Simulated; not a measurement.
# Yb2Co4, PBE: a self-consistent calculation at fixed positions

Program: an electronic-structure code (development build), plane waves with its own PAW datasets. The cell is strained, with displaced atoms. It was generated, and needn't be a real material.

## Input

Lengths are in Å, energies in eV and positions fractional. Keys for the starting density, mixing and convergence are left out.

```yaml
crystal:
  lattice:
    - [-0.167365, 3.597163, 3.725389]
    - [3.565585, -0.058334, 3.616358]
    - [3.562269, 3.484816, -0.055018]
  atoms:
    - { symbol: Yb, position: [0.000334, 0.077016, 0.949164], spin: 1.0 }
    - { symbol: Yb, position: [0.25926, 0.227659, 0.276527], spin: -1.0 }
    - { symbol: Co, position: [0.662683, 0.604517, 0.669291], spin: 3.0 }
    - { symbol: Co, position: [0.152978, 0.604039, 0.635397], spin: -3.0 }
    - { symbol: Co, position: [0.683108, 0.620215, 0.167142], spin: 3.0 }
    - { symbol: Co, position: [0.660365, 0.040273, 0.589655], spin: -3.0 }
kpoints:
  mp_grid: { grid: [4, 4, 4], shift: [0.5, 0.0, 0.5] }
magnetization:
  spin_polarized: true
scf:
  occupations: { method: fermi_dirac, width: 0.0355 }
hamiltonian:
  pseudopotentials: { kind: paw }
  xc: pbe
basis:
  ecutwfc: 420
```

## Result

- Free energy: -48093.2904 eV per cell, -8015.5484 eV per atom (its zero depends on the PAW datasets)
- Energy extrapolated to zero smearing: -48093.2704 eV per cell
- Valence electrons: 116
- k-points at the start of the run: 32
- Spin: collinear
- Total spin moment of the cell: about -5.3 μB

Electrons near each atom are the smooth valence density's integral over a sphere (radii in Å: Yb 1.40, Co 1.39). The spheres may overlap, only waves up to 11 Å⁻¹ are summed, and the values aren't ionic charges. The spin moments are the program's own, from other spheres that don't overlap.

| Atom | Electrons | Spin moment, μB |
|---|---|---|
| Yb 1 | 22.31 | -0.21 |
| Yb 2 | 22.24 | -0.18 |
| Co 3 | 17.03 | -1.35 |
| Co 4 | 16.62 | -1.33 |
| Co 5 | 16.57 | -1.48 |
| Co 6 | 16.90 | -1.36 |

Long-wave Fourier components of the smooth valence density, as the integral over the cell of the density times exp(-iG·r), in electrons:

| h k l | d, Å | Re | Im |
|---|---|---|---|
| 1 0 0 | 4.349 | 5.47 | 6.56 |
| 0 1 0 | 4.183 | 0.34 | -4.26 |
| 0 0 1 | 4.171 | -6.44 | 5.69 |
| 1 1 1 | 4.091 | 4.85 | -4.05 |
| 1 1 0 | 3.695 | -11.7 | -9.89 |
| 0 1 1 | 3.642 | -7.61 | -6.44 |
| 1 0 1 | 3.567 | 4.16 | 8.42 |
| 1 0 -1 | 2.653 | 28.4 | -5.27 |
| 1 -1 0 | 2.610 | 30.0 | 6.86 |
| 2 1 1 | 2.584 | 26.5 | -0.56 |
| 0 1 -1 | 2.550 | 24.1 | -6.21 |
| 1 2 1 | 2.538 | 30.8 | -21.0 |
| 1 1 2 | 2.491 | 31.4 | 19.9 |
| 2 1 0 | 2.264 | 33.7 | 10.1 |

This state isn't known to be the ground state.
